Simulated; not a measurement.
# K2BaAs2O6, PBE with spin-orbit coupling: a self-consistent calculation at fixed positions

Program: an electronic-structure code (development build), plane waves with its own PAW datasets. The cell is a known structure type with other elements put in, at an estimated volume. It was generated, and needn't be a real material.

## Input

Lengths are in Å, energies in eV and positions fractional. Keys for the starting density, mixing and convergence are left out.

```yaml
crystal:
  lattice:
    - [2.907165, 5.035355, 0.0]
    - [-2.907165, 5.035355, 0.0]
    - [0.0, -3.356903, 6.44322]
  atoms:
    - { symbol: K, position: [0.19504, 0.19504, 0.58512] }
    - { symbol: K, position: [0.80496, 0.80496, 0.41488] }
    - { symbol: Ba, position: [0.0, 0.0, 0.0] }
    - { symbol: As, position: [0.62803, 0.62803, 0.88409] }
    - { symbol: As, position: [0.37197, 0.37197, 0.11591] }
    - { symbol: O, position: [0.74849, 0.27419, 0.77117] }
    - { symbol: O, position: [0.74849, 0.74849, 0.77117] }
    - { symbol: O, position: [0.27419, 0.74849, 0.77117] }
    - { symbol: O, position: [0.25151, 0.72581, 0.22883] }
    - { symbol: O, position: [0.72581, 0.25151, 0.22883] }
    - { symbol: O, position: [0.25151, 0.25151, 0.22883] }
kpoints:
  mp_grid: { grid: [4, 4, 3], shift: [0.0, 0.0, 0.5] }
magnetization:
  noncollinear: true
  spin_orbit: true
scf:
  occupations: { method: fermi_dirac }
hamiltonian:
  pseudopotentials: { kind: paw_fr }
  xc: pbe
basis:
  ecutwfc: 420
```

## Result

- Free energy: -22146.7221 eV per cell, -2013.3384 eV per atom (its zero depends on the PAW datasets)
- Energy extrapolated to zero smearing: -22146.5923 eV per cell
- Valence electrons: 94
- k-points at the start of the run: 17
- Spin: spinor wavefunctions, with every site's spin moment under 0.01 μB

Electrons near each atom are the smooth valence density's integral over a sphere (radii in Å: K 1.40, Ba 1.40, As 1.40, O 0.95). The spheres may overlap, only waves up to 11 Å⁻¹ are summed, and the values aren't ionic charges.

| Atom | Electrons |
|---|---|
| K 1 | 7.82 |
| K 2 | 7.82 |
| Ba 3 | 7.81 |
| As 4 | 15.53 |
| As 5 | 15.53 |
| O 6 | 5.71 |
| O 7 | 5.71 |
| O 8 | 5.71 |
| O 9 | 5.71 |
| O 10 | 5.71 |
| O 11 | 5.71 |

Long-wave Fourier components of the smooth valence density, as its integral over the cell times exp(-iG·r), in electrons:

| h k l | d, Å | Re | Im |
|---|---|---|---|
| 0 0 1 | 6.443 | 19.1 | 0.00 |
| 0 1 0 | 4.873 | -7.94 | 0.00 |
| 1 0 0 | 4.873 | -7.94 | 0.00 |
| 1 1 -1 | 4.873 | -7.94 | 0.00 |
| 0 1 -1 | 4.466 | 5.34 | 0.00 |
| 1 0 -1 | 4.466 | 5.34 | 0.00 |
| 1 1 0 | 4.466 | 5.34 | 0.00 |
| 0 1 1 | 3.487 | -24.7 | 0.00 |
| 1 0 1 | 3.487 | -24.7 | 0.00 |
| 1 1 -2 | 3.487 | -24.7 | 0.00 |
| 0 0 2 | 3.222 | -15.5 | 0.00 |
| 0 1 -2 | 3.066 | 30.2 | 0.00 |
| 1 0 -2 | 3.066 | 30.2 | 0.00 |
| 1 1 1 | 3.066 | 30.2 | 0.00 |

This state isn't known to be the ground state.
